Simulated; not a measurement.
# Fe2C2O6, r2SCAN: a self-consistent calculation at fixed positions

Program: an electronic-structure code (development build), plane waves with its own PAW datasets. The cell matches entry 9015997 of the Crystallography Open Database, at 0.962 times its volume per atom.

## Input

Lengths are in Å, energies in eV and positions fractional. Keys for the starting density, mixing and convergence are left out.

```yaml
crystal:
  lattice:
    - [2.15562393, 1.2445458, 4.19245408]
    - [-2.15562393, 1.2445458, 4.19245408]
    - [0.0, -2.48910147, 4.19245408]
  atoms:
    - { symbol: Fe, position: [0.0, 0.0, 0.0] }
    - { symbol: Fe, position: [0.5, 0.5, 0.5] }
    - { symbol: C, position: [0.25, 0.25, 0.25] }
    - { symbol: C, position: [0.75, 0.75, 0.75] }
    - { symbol: O, position: [0.5385, 0.9615, 0.25] }
    - { symbol: O, position: [0.25, 0.5385, 0.9615] }
    - { symbol: O, position: [0.9615, 0.25, 0.5385] }
    - { symbol: O, position: [0.4615, 0.0385, 0.75] }
    - { symbol: O, position: [0.75, 0.4615, 0.0385] }
    - { symbol: O, position: [0.0385, 0.75, 0.4615] }
kpoints:
  mp_grid: { grid: [5, 5, 5], shift: [0.0, 0.0, 0.0] }
magnetization:
  spin_polarized: false
scf:
  occupations: { method: fermi_dirac }
hamiltonian:
  pseudopotentials: { kind: paw }
  xc: r2scan
basis:
  ecutwfc: 500
```

## Result

- Free energy: -12881.0735 eV per cell, -1288.1073 eV per atom (its zero depends on the PAW datasets)
- Energy extrapolated to zero smearing: -12881.0733 eV per cell
- Valence electrons: 76
- k-points at the start of the run: 19
- Spin: not polarised

Electrons near each atom are the smooth valence density's integral over a sphere (radii in Å: Fe 1.40, C 1.06, O 0.95). The spheres may overlap, only waves up to 11 Å⁻¹ are summed, and the values aren't ionic charges.

| Atom | Electrons |
|---|---|
| Fe 1 | 17.65 |
| Fe 2 | 17.65 |
| C 3 | 6.54 |
| C 4 | 6.54 |
| O 5 | 6.21 |
| O 6 | 6.21 |
| O 7 | 6.21 |
| O 8 | 6.21 |
| O 9 | 6.21 |
| O 10 | 6.21 |

Long-wave Fourier components of the smooth valence density, as its integral over the cell times exp(-iG·r), in electrons:

| h k l | d, Å | Re | Im |
|---|---|---|---|
| 1 0 1 | 3.211 | 14.6 | 0.00 |
| 1 1 0 | 3.211 | 14.6 | 0.00 |
| 0 1 1 | 3.211 | 14.6 | 0.00 |
| 2 1 1 | 2.405 | 26.8 | 0.00 |
| 1 1 2 | 2.405 | 26.8 | 0.00 |
| 1 2 1 | 2.405 | 26.8 | 0.00 |
| 0 1 -1 | 2.156 | 11.5 | 0.00 |
| 1 0 -1 | 2.156 | 11.5 | 0.00 |
| 1 -1 0 | 2.156 | 11.5 | 0.00 |
| 2 2 2 | 2.096 | -4.25 | 0.00 |
| 1 0 2 | 1.917 | 13.9 | 0.00 |
| 2 1 0 | 1.917 | 13.9 | 0.00 |
| 0 1 2 | 1.917 | -13.9 | 0.00 |
| 1 2 0 | 1.917 | -13.9 | 0.00 |

This state isn't known to be the ground state.
